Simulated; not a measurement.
# Y2Fe2O6, r2SCAN: a self-consistent calculation at fixed positions

Program: an electronic-structure code (development build), plane waves with its own PAW datasets. The cell is a known structure type with other elements put in, at an estimated volume. It was generated, and needn't be a real material.

## Input

Lengths are in Å, energies in eV and positions fractional. Keys for the starting density, mixing and convergence are left out.

```yaml
crystal:
  lattice:
    - [3.61807, 0.0, 0.0]
    - [1.80903, 3.133343, 0.0]
    - [0.0, 0.0, 11.315843]
  atoms:
    - { symbol: "Y", position: [0.0, 0.0, 0.0] }
    - { symbol: "Y", position: [0.0, 0.0, 0.5] }
    - { symbol: Fe, position: [0.66666, 0.66667, 0.25] }
    - { symbol: Fe, position: [0.33333, 0.33333, 0.75] }
    - { symbol: O, position: [0.0, 0.0, 0.25] }
    - { symbol: O, position: [0.0, 0.0, 0.75] }
    - { symbol: O, position: [0.66666, 0.66667, 0.08707] }
    - { symbol: O, position: [0.33333, 0.33333, 0.58707] }
    - { symbol: O, position: [0.66666, 0.66667, 0.41293] }
    - { symbol: O, position: [0.33333, 0.33334, 0.91293] }
kpoints:
  mp_grid: { grid: [6, 6, 2], shift: [0.0, 0.0, 0.0] }
magnetization:
  spin_polarized: false
scf:
  occupations: { method: fermi_dirac }
  lower_state_search: "off"
hamiltonian:
  pseudopotentials: { kind: paw }
  xc: r2scan
basis:
  ecutwfc: 500
```

## Result

- Free energy: -20109.4558 eV per cell, -2010.9456 eV per atom (its zero depends on the PAW datasets)
- Energy extrapolated to zero smearing: -20109.1952 eV per cell
- Valence electrons: 90
- k-points at the start of the run: 14
- Spin: not polarised

Electrons near each atom are the smooth valence density's integral over a sphere (radii in Å: Y 1.40, Fe 1.40, O 0.95). The spheres may overlap, only waves up to 11 Å⁻¹ are summed, and the values aren't ionic charges.

| Atom | Electrons |
|---|---|
| Y 1 | 8.91 |
| Y 2 | 8.91 |
| Fe 3 | 16.14 |
| Fe 4 | 16.14 |
| O 5 | 5.58 |
| O 6 | 5.58 |
| O 7 | 5.79 |
| O 8 | 5.79 |
| O 9 | 5.79 |
| O 10 | 5.79 |

Long-wave Fourier components of the smooth valence density, as the integral over the cell of the density times exp(-iG·r), in electrons:

| h k l | d, Å | Re | Im |
|---|---|---|---|
| 0 0 2 | 5.658 | -12.3 | 0.00 |
| 0 1 0 | 3.133 | -0.69 | 0.00 |
| 1 1 0 | 3.133 | -0.69 | 0.00 |
| 1 0 0 | 3.133 | -0.69 | 0.00 |
| 0 1 1 | 3.020 | 27.9 | 0.00 |
| 0 1 -1 | 3.020 | -27.9 | 0.00 |
| 1 1 1 | 3.020 | -27.9 | 0.00 |
| 1 1 -1 | 3.020 | 27.9 | 0.00 |
| 1 0 1 | 3.020 | 27.9 | 0.00 |
| 1 0 -1 | 3.020 | -27.9 | 0.00 |
| 0 0 4 | 2.829 | 30.1 | 0.00 |
| 0 1 2 | 2.741 | 7.81 | 0.00 |
| 0 1 -2 | 2.741 | 7.81 | 0.00 |
| 1 0 2 | 2.741 | 7.81 | 0.00 |

This state isn't known to be the ground state. Spin polarisation was switched off, and a magnetic state may lie much lower.
